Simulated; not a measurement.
# As4Se6, PBE: a self-consistent calculation at fixed positions

Program: an electronic-structure code (development build), plane waves with its own PAW datasets. The cell is strained, with displaced atoms. It was generated, and needn't be a real material.

## Input

Lengths are in Å, energies in eV and positions fractional. Keys for the starting density, mixing and convergence are left out.

```yaml
crystal:
  lattice:
    - [0.004493, 3.783787, -7.0e-06]
    - [6.768144, -1.88384, 0.003212]
    - [0.817334, 0.000996, -9.462055]
  atoms:
    - { symbol: As, position: [0.202519, 0.409779, 0.863909] }
    - { symbol: As, position: [0.832456, 0.597299, 0.139796] }
    - { symbol: As, position: [0.585888, 0.223035, 0.541097] }
    - { symbol: As, position: [0.37176, 0.755003, 0.455418] }
    - { symbol: Se, position: [0.999188, 0.067941, 0.71933] }
    - { symbol: Se, position: [0.943483, 0.939192, 0.26948] }
    - { symbol: Se, position: [0.75571, 0.564498, 0.664957] }
    - { symbol: Se, position: [0.202715, 0.430722, 0.332954] }
    - { symbol: Se, position: [0.396796, 0.787094, 0.98098] }
    - { symbol: Se, position: [0.62094, 0.256832, 0.026666] }
kpoints:
  mp_grid: { grid: [5, 3, 2], shift: [0.5, 0.0, 0.0] }
magnetization:
  spin_polarized: false
scf:
  occupations: { method: fermi_dirac }
  lower_state_search: "off"
hamiltonian:
  pseudopotentials: { kind: paw }
  xc: pbe
basis:
  ecutwfc: 420
```

## Result

- Free energy: -52239.3692 eV per cell, -5223.9369 eV per atom (its zero depends on the PAW datasets)
- Energy extrapolated to zero smearing: -52239.3623 eV per cell
- Valence electrons: 156
- k-points at the start of the run: 16
- Spin: not polarised

Electrons near each atom are the smooth valence density's integral over a sphere (radii in Å: As 1.40, Se 1.40). The spheres may overlap, only waves up to 11 Å⁻¹ are summed, and the values aren't ionic charges.

| Atom | Electrons |
|---|---|
| As 1 | 13.76 |
| As 2 | 13.80 |
| As 3 | 13.65 |
| As 4 | 13.62 |
| Se 5 | 14.82 |
| Se 6 | 14.79 |
| Se 7 | 14.85 |
| Se 8 | 14.90 |
| Se 9 | 14.82 |
| Se 10 | 14.94 |

Long-wave Fourier components of the smooth valence density, as its integral over the cell times exp(-iG·r), in electrons:

| h k l | d, Å | Re | Im |
|---|---|---|---|
| 0 0 1 | 9.462 | 1.05 | -1.52 |
| 0 1 0 | 6.745 | -16.9 | -0.64 |
| 0 1 1 | 5.729 | 9.99 | 0.81 |
| 0 1 -1 | 5.283 | -19.6 | 0.08 |
| 0 0 2 | 4.731 | 4.19 | -2.63 |
| 0 1 2 | 4.039 | -3.49 | -1.34 |
| 0 1 -2 | 3.726 | -2.85 | 1.50 |
| 1 0 0 | 3.645 | 0.55 | 2.55 |
| 1 -1 0 | 3.641 | 0.34 | 2.65 |
| 1 0 1 | 3.428 | -3.83 | -2.31 |
| 1 -1 -1 | 3.425 | -6.00 | -4.52 |
| 1 0 -1 | 3.376 | 0.46 | 5.01 |
| 0 2 0 | 3.373 | -3.00 | 2.76 |
| 1 -1 1 | 3.372 | -6.11 | 1.54 |

This state isn't known to be the ground state.
